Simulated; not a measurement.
# PdLi2O2, PBE: a self-consistent calculation at fixed positions

Program: an electronic-structure code (development build), plane waves with its own PAW datasets. The cell is strained, with displaced atoms. It was generated, and needn't be a real material.

## Input

Lengths are in Å, energies in eV and positions fractional. Keys for the starting density, mixing and convergence are left out.

```yaml
crystal:
  lattice:
    - [0.047687, 3.027471, -0.002322]
    - [3.830187, 0.059949, 0.015122]
    - [1.920026, 1.54736, -4.781846]
  atoms:
    - { symbol: Pd, position: [0.010426, 0.008713, 0.989125] }
    - { symbol: Li, position: [0.268425, 0.23781, 0.480423] }
    - { symbol: Li, position: [0.737218, 0.724683, 0.531539] }
    - { symbol: O, position: [0.656492, 0.14246, 0.715773] }
    - { symbol: O, position: [0.356386, 0.863584, 0.282818] }
kpoints:
  mp_grid: { grid: [6, 5, 4], shift: [0.5, 0.0, 0.0] }
magnetization:
  spin_polarized: false
scf:
  occupations: { method: fermi_dirac }
  lower_state_search: "off"
hamiltonian:
  pseudopotentials: { kind: paw }
  xc: pbe
basis:
  ecutwfc: 420
```

## Result

- Free energy: -8518.5177 eV per cell, -1703.7035 eV per atom (its zero depends on the PAW datasets)
- Energy extrapolated to zero smearing: -8518.5175 eV per cell
- Valence electrons: 36
- k-points at the start of the run: 60
- Spin: not polarised

Electrons near each atom are the smooth valence density's integral over a sphere (radii in Å: Pd 1.40, Li 1.40, O 0.95). The spheres may overlap, only waves up to 11 Å⁻¹ are summed, and the values aren't ionic charges.

| Atom | Electrons |
|---|---|
| Pd 1 | 17.61 |
| Li 2 | 3.77 |
| Li 3 | 3.59 |
| O 4 | 5.72 |
| O 5 | 5.67 |

Long-wave Fourier components of the smooth valence density, as the integral over the cell of the density times exp(-iG·r), in electrons:

| h k l | d, Å | Re | Im |
|---|---|---|---|
| 0 0 1 | 4.788 | 8.00 | 1.17 |
| 0 1 0 | 3.565 | 19.0 | -0.85 |
| 0 1 1 | 3.545 | 18.4 | 0.05 |
| 1 0 1 | 2.887 | 5.23 | 0.26 |
| 1 0 0 | 2.884 | 5.80 | -0.54 |
| 0 1 -1 | 2.461 | 3.32 | -0.92 |
| 0 1 2 | 2.442 | 3.50 | 0.91 |
| 1 1 1 | 2.411 | 5.27 | 0.14 |
| 0 0 2 | 2.394 | 5.77 | 1.00 |
| 1 -1 0 | 2.339 | 5.12 | -0.39 |
| 1 0 2 | 2.198 | 15.3 | 0.37 |
| 1 0 -1 | 2.194 | 15.6 | -1.43 |
| 1 1 0 | 2.157 | 6.82 | -1.41 |
| 1 1 2 | 2.151 | 6.37 | -0.01 |

This state isn't known to be the ground state.
